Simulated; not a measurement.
# Ni2Br4, r2SCANh: a self-consistent calculation at fixed positions

Program: an electronic-structure code (development build), plane waves with its own PAW datasets. The cell is a known structure type with other elements put in, at an estimated volume. It was generated, and needn't be a real material.

## Input

Lengths are in Å, energies in eV and positions fractional. Keys for the starting density, mixing and convergence are left out.

```yaml
crystal:
  lattice:
    - [6.2138226, 0.0, 0.0]
    - [0.0, 6.2138226, 0.0]
    - [0.0, 0.0, 4.12010122]
  atoms:
    - { symbol: Ni, position: [0.0, 0.0, 0.0], spin: 2.0 }
    - { symbol: Ni, position: [0.5, 0.5, 0.5], spin: -2.0 }
    - { symbol: Br, position: [0.302, 0.302, 0.0], spin: 0.0 }
    - { symbol: Br, position: [0.198, 0.802, 0.5], spin: 0.0 }
    - { symbol: Br, position: [0.698, 0.698, 0.0], spin: 0.0 }
    - { symbol: Br, position: [0.802, 0.198, 0.5], spin: 0.0 }
kpoints:
  mp_grid: { grid: [3, 3, 5], shift: [0, 0, 0] }
magnetization:
  spin_polarized: true
scf:
  occupations: { method: fermi_dirac }
hamiltonian:
  pseudopotentials: { kind: paw }
  xc: r2scanh
basis:
  ecutwfc: 500
```

## Result

- Free energy: -22862.8924 eV per cell, -3810.4821 eV per atom (its zero depends on the PAW datasets)
- Energy extrapolated to zero smearing: -22862.8924 eV per cell
- Valence electrons: 64
- k-points at the start of the run: 12
- Spin: collinear
- Total spin moment of the cell: about 0.0 μB

Electrons near each atom are the smooth valence density's integral over a sphere (radii in Å: Ni 1.38, Br 1.40). The spheres may overlap, only waves up to 11 Å⁻¹ are summed, and the values aren't ionic charges. The spin moments are the program's own, from other spheres that don't overlap.

| Atom | Electrons | Spin moment, μB |
|---|---|---|
| Ni 1 | 16.81 | 1.66 |
| Ni 2 | 16.81 | -1.66 |
| Br 3 | 6.09 | -0.04 |
| Br 4 | 6.09 | 0.04 |
| Br 5 | 6.09 | -0.04 |
| Br 6 | 6.09 | 0.04 |

Long-wave Fourier components of the smooth valence density, as the integral over the cell of the density times exp(-iG·r), in electrons:

| h k l | d, Å | Re | Im |
|---|---|---|---|
| 1 1 0 | 4.394 | 32.4 | 0.00 |
| 1 -1 0 | 4.394 | 32.4 | 0.00 |
| 0 1 1 | 3.434 | 23.7 | 0.00 |
| 0 1 -1 | 3.434 | 23.7 | 0.00 |
| 1 0 1 | 3.434 | 23.7 | 0.00 |
| 1 0 -1 | 3.434 | 23.7 | 0.00 |
| 0 2 0 | 3.107 | 17.7 | 0.00 |
| 2 0 0 | 3.107 | 17.7 | 0.00 |
| 1 1 1 | 3.006 | -10.3 | 0.00 |
| 1 1 -1 | 3.006 | -10.3 | 0.00 |
| 1 -1 1 | 3.006 | 10.3 | 0.00 |
| 1 -1 -1 | 3.006 | 10.3 | 0.00 |
| 1 2 0 | 2.779 | 5.66 | 0.00 |
| 1 -2 0 | 2.779 | -5.66 | 0.00 |

This state isn't known to be the ground state.
